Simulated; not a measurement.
# Co5Tm, r2SCAN: a self-consistent calculation at fixed positions

Program: an electronic-structure code (development build), plane waves with its own PAW datasets. The cell is a known structure type with other elements put in, at an estimated volume. It was generated, and needn't be a real material.

## Input

Lengths are in Å, energies in eV and positions fractional. Keys for the starting density, mixing and convergence are left out.

```yaml
crystal:
  lattice:
    - [4.86352705, 0.0, 0.0]
    - [-2.43176352, 4.21194077, 0.0]
    - [0.0, 0.0, 3.99424965]
  atoms:
    - { symbol: Co, position: [0.5, 0.0, 0.5] }
    - { symbol: Co, position: [0.5, 0.5, 0.5] }
    - { symbol: Co, position: [0.0, 0.5, 0.5] }
    - { symbol: Tm, position: [0.0, 0.0, 0.0] }
    - { symbol: Co, position: [0.3333, 0.6667, 0.0] }
    - { symbol: Co, position: [0.6666, 0.3333, 0.0] }
kpoints:
  mp_grid: { grid: [4, 4, 5], shift: [0.0, 0.0, 0.0] }
magnetization:
  spin_polarized: false
scf:
  occupations: { method: fermi_dirac }
hamiltonian:
  pseudopotentials: { kind: paw }
  xc: r2scan
basis:
  ecutwfc: 500
```

## Result

- Free energy: -38577.5479 eV per cell, -6429.5913 eV per atom (its zero depends on the PAW datasets)
- Energy extrapolated to zero smearing: -38577.2163 eV per cell
- Valence electrons: 108
- k-points at the start of the run: 42 (the crystal's symmetry wasn't imposed)
- Spin: not polarised

Electrons near each atom are the smooth valence density's integral over a sphere (radii in Å: Co 1.39, Tm 1.40). The spheres may overlap, only waves up to 11 Å⁻¹ are summed, and the values aren't ionic charges.

| Atom | Electrons |
|---|---|
| Co 1 | 16.98 |
| Co 2 | 16.98 |
| Co 3 | 16.98 |
| Tm 4 | 20.95 |
| Co 5 | 16.91 |
| Co 6 | 16.91 |

Long-wave Fourier components of the smooth valence density, as its integral over the cell times exp(-iG·r), in electrons:

| h k l | d, Å | Re | Im |
|---|---|---|---|
| 0 1 0 | 4.212 | -10.4 | 0.00 |
| 1 0 0 | 4.212 | -10.4 | 0.00 |
| 1 -1 0 | 4.212 | -10.4 | 0.00 |
| 0 0 1 | 3.994 | 3.94 | 0.00 |
| 0 1 1 | 2.898 | 15.4 | 0.00 |
| 0 1 -1 | 2.898 | 15.4 | 0.00 |
| 1 0 1 | 2.898 | 15.4 | 0.00 |
| 1 0 -1 | 2.898 | 15.4 | 0.00 |
| 1 -1 1 | 2.898 | 15.4 | 0.00 |
| 1 -1 -1 | 2.898 | 15.4 | 0.00 |
| 1 1 0 | 2.432 | 24.7 | 0.01 |
| 1 -2 0 | 2.432 | 24.7 | 0.01 |
| 2 -1 0 | 2.432 | 24.7 | 0.01 |
| 0 2 0 | 2.106 | 32.0 | 0.00 |

This state isn't known to be the ground state.
